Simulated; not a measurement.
# Ir3Ce, PBE0: a self-consistent calculation at fixed positions

Program: an electronic-structure code (development build), plane waves with its own PAW datasets. The cell is a known structure type with other elements put in, at an estimated volume. It was generated, and needn't be a real material.

## Input

Lengths are in Å, energies in eV and positions fractional. Keys for the starting density, mixing and convergence are left out.

```yaml
crystal:
  lattice:
    - [4.165548, 0.0, 0.0]
    - [0.0, 4.165548, 0.0]
    - [0.0, 0.0, 4.165548]
  atoms:
    - { symbol: Ir, position: [0.0, 0.5, 0.5] }
    - { symbol: Ir, position: [0.5, 0.0, 0.5] }
    - { symbol: Ir, position: [0.5, 0.5, 0.0] }
    - { symbol: Ce, position: [0.0, 0.0, 0.0] }
kpoints:
  mp_grid: { grid: [3, 3, 3], shift: [0, 0, 0] }
magnetization:
  spin_polarized: false
scf:
  occupations: { method: fermi_dirac, width: 0.0151 }
hamiltonian:
  pseudopotentials: { kind: paw }
  xc: pbe0
basis:
  ecutwfc: 420
```

## Result

The hybrid ran on the mesh above. Its free energy and density were then corrected to a 4×4×4 mesh, by adding the change that a PBE run showed between the two meshes.

- Free energy: -42382.0618 eV per cell, -10595.5155 eV per atom (its zero depends on the PAW datasets)
- Valence electrons: 63
- k-points at the start of the run: 4
- Spin: not polarised

Electrons near each atom are the smooth valence density's integral over a sphere (radii in Å: Ir 1.40, Ce 1.40). The spheres may overlap, only waves up to 11 Å⁻¹ are summed, and the values aren't ionic charges.

| Atom | Electrons |
|---|---|
| Ir 1 | 15.88 |
| Ir 2 | 15.88 |
| Ir 3 | 15.88 |
| Ce 4 | 9.47 |

Long-wave Fourier components of the smooth valence density, as the integral over the cell of the density times exp(-iG·r), in electrons:

| h k l | d, Å | Re | Im |
|---|---|---|---|
| 0 0 1 | 4.165 | -5.73 | 0.00 |
| 0 1 0 | 4.165 | -5.73 | 0.00 |
| 1 0 0 | 4.165 | -5.73 | 0.00 |
| 0 1 1 | 2.946 | -5.47 | 0.00 |
| 0 1 -1 | 2.946 | -5.47 | 0.00 |
| 1 0 1 | 2.946 | -5.47 | 0.00 |
| 1 0 -1 | 2.946 | -5.47 | 0.00 |
| 1 1 0 | 2.946 | -5.47 | 0.00 |
| 1 -1 0 | 2.946 | -5.47 | 0.00 |
| 1 1 1 | 2.405 | 25.5 | 0.00 |
| 1 1 -1 | 2.405 | 25.5 | 0.00 |
| 1 -1 1 | 2.405 | 25.5 | 0.00 |
| 1 -1 -1 | 2.405 | 25.5 | 0.00 |
| 0 0 2 | 2.083 | 19.9 | 0.00 |

This state isn't known to be the ground state. Spin polarisation was switched off, and a magnetic state may lie much lower.
